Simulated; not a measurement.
# Ge2Ca4, PBE: a self-consistent calculation at fixed positions

Program: an electronic-structure code (development build), plane waves with its own PAW datasets. The cell is strained, with displaced atoms. It was generated, and needn't be a real material.

## Input

Lengths are in Å, energies in eV and positions fractional. Keys for the starting density, mixing and convergence are left out.

```yaml
crystal:
  lattice:
    - [2.855801, 4.990012, -0.031258]
    - [-2.779917, 4.9462, -0.024442]
    - [-0.008876, -0.041875, 7.311095]
  atoms:
    - { symbol: Ge, position: [0.325138, 0.341031, 0.221939] }
    - { symbol: Ge, position: [0.711171, 0.663721, 0.73598] }
    - { symbol: Ca, position: [0.970535, 0.093613, 0.013636] }
    - { symbol: Ca, position: [0.014552, 0.983418, 0.478328] }
    - { symbol: Ca, position: [0.346624, 0.319862, 0.753056] }
    - { symbol: Ca, position: [0.625627, 0.639694, 0.280603] }
kpoints:
  mp_grid: { grid: [4, 4, 3], shift: [0.5, 0.5, 0.0] }
magnetization:
  spin_polarized: false
scf:
  occupations: { method: gaussian, width: 0.025 }
  lower_state_search: "off"
hamiltonian:
  pseudopotentials: { kind: paw }
  xc: pbe
basis:
  ecutwfc: 420
```

## Result

- Free energy: -15859.2062 eV per cell, -2643.2010 eV per atom (its zero depends on the PAW datasets)
- Energy extrapolated to zero smearing: -15859.2060 eV per cell
- Valence electrons: 68
- k-points at the start of the run: 24
- Spin: not polarised

Electrons near each atom are the smooth valence density's integral over a sphere (radii in Å: Ge 1.40, Ca 1.40). The spheres may overlap, only waves up to 11 Å⁻¹ are summed, and the values aren't ionic charges.

| Atom | Electrons |
|---|---|
| Ge 1 | 12.65 |
| Ge 2 | 12.64 |
| Ca 3 | 8.33 |
| Ca 4 | 8.33 |
| Ca 5 | 8.34 |
| Ca 6 | 8.37 |

Long-wave Fourier components of the smooth valence density, as its integral over the cell times exp(-iG·r), in electrons:

| h k l | d, Å | Re | Im |
|---|---|---|---|
| 0 0 1 | 7.311 | -0.31 | -1.61 |
| 1 1 0 | 4.967 | -4.61 | -2.01 |
| 1 0 0 | 4.934 | -3.13 | 0.83 |
| 0 1 0 | 4.870 | -7.05 | -4.25 |
| 1 1 -1 | 4.130 | -5.46 | 7.80 |
| 1 0 -1 | 4.104 | 10.6 | -3.57 |
| 1 1 1 | 4.087 | 3.96 | -5.63 |
| 1 0 1 | 4.075 | -10.2 | -0.21 |
| 0 1 -1 | 4.059 | 7.00 | -8.34 |
| 0 1 1 | 4.046 | -8.67 | -7.94 |
| 0 0 2 | 3.655 | -20.5 | -2.29 |
| 1 1 -2 | 2.960 | 21.4 | -5.97 |
| 1 0 -2 | 2.948 | 25.8 | -0.56 |
| 1 1 2 | 2.928 | 27.5 | 0.34 |

This state isn't known to be the ground state.
